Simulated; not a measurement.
# Co2Sn4, PBE: a self-consistent calculation at fixed positions

Program: an electronic-structure code (development build), plane waves with its own PAW datasets. The cell is a known structure type with other elements put in, then strained and with its atoms displaced. It was generated, and needn't be a real material.

## Input

Lengths are in Å, energies in eV and positions fractional. Keys for the starting density, mixing and convergence are left out.

```yaml
crystal:
  lattice:
    - [-2.960191, 3.140873, 2.627352]
    - [3.150024, -2.979769, 2.659998]
    - [3.054301, 3.073879, -2.444284]
  atoms:
    - { symbol: Co, position: [0.313621, 0.254777, 0.986348] }
    - { symbol: Co, position: [0.741008, 0.727375, 0.00533] }
    - { symbol: Sn, position: [0.6191, 0.149343, 0.815843] }
    - { symbol: Sn, position: [0.130931, 0.313716, 0.485342] }
    - { symbol: Sn, position: [0.329678, 0.786328, 0.16098] }
    - { symbol: Sn, position: [0.816294, 0.646624, 0.519225] }
kpoints:
  mp_grid: { grid: [4, 4, 4], shift: [0.0, 0.0, 0.5] }
magnetization:
  spin_polarized: false
scf:
  occupations: { method: fermi_dirac, width: 0.0184 }
  lower_state_search: "off"
hamiltonian:
  pseudopotentials: { kind: paw }
  xc: pbe
basis:
  ecutwfc: 420
```

## Result

- Free energy: -34347.2989 eV per cell, -5724.5498 eV per atom (its zero depends on the PAW datasets)
- Energy extrapolated to zero smearing: -34347.2964 eV per cell
- Valence electrons: 90
- k-points at the start of the run: 32
- Spin: not polarised

Electrons near each atom are the smooth valence density's integral over a sphere (radii in Å: Co 1.39, Sn 1.40). The spheres may overlap, only waves up to 11 Å⁻¹ are summed, and the values aren't ionic charges.

| Atom | Electrons |
|---|---|
| Co 1 | 17.28 |
| Co 2 | 17.04 |
| Sn 3 | 12.69 |
| Sn 4 | 12.41 |
| Sn 5 | 12.47 |
| Sn 6 | 12.46 |

Long-wave Fourier components of the smooth valence density, as its integral over the cell times exp(-iG·r), in electrons:

| h k l | d, Å | Re | Im |
|---|---|---|---|
| 0 0 1 | 4.443 | 18.2 | 1.80 |
| 1 -1 0 | 4.324 | 17.2 | -5.34 |
| 0 1 0 | 4.158 | -4.28 | 0.29 |
| 1 0 0 | 4.138 | -7.77 | 0.96 |
| 0 1 -1 | 3.906 | -4.51 | -0.07 |
| 1 0 -1 | 3.883 | -8.75 | 0.68 |
| 1 -1 1 | 3.102 | 15.1 | -5.44 |
| 1 -1 -1 | 3.095 | 4.52 | -5.65 |
| 1 1 -1 | 2.635 | 5.93 | 11.6 |
| 0 1 1 | 2.570 | 18.6 | 4.37 |
| 1 0 1 | 2.567 | -26.2 | -4.02 |
| 1 -2 0 | 2.467 | -14.8 | 1.43 |
| 2 -1 0 | 2.455 | 15.8 | 7.17 |
| 1 -2 1 | 2.413 | 22.9 | -2.95 |

This state isn't known to be the ground state.
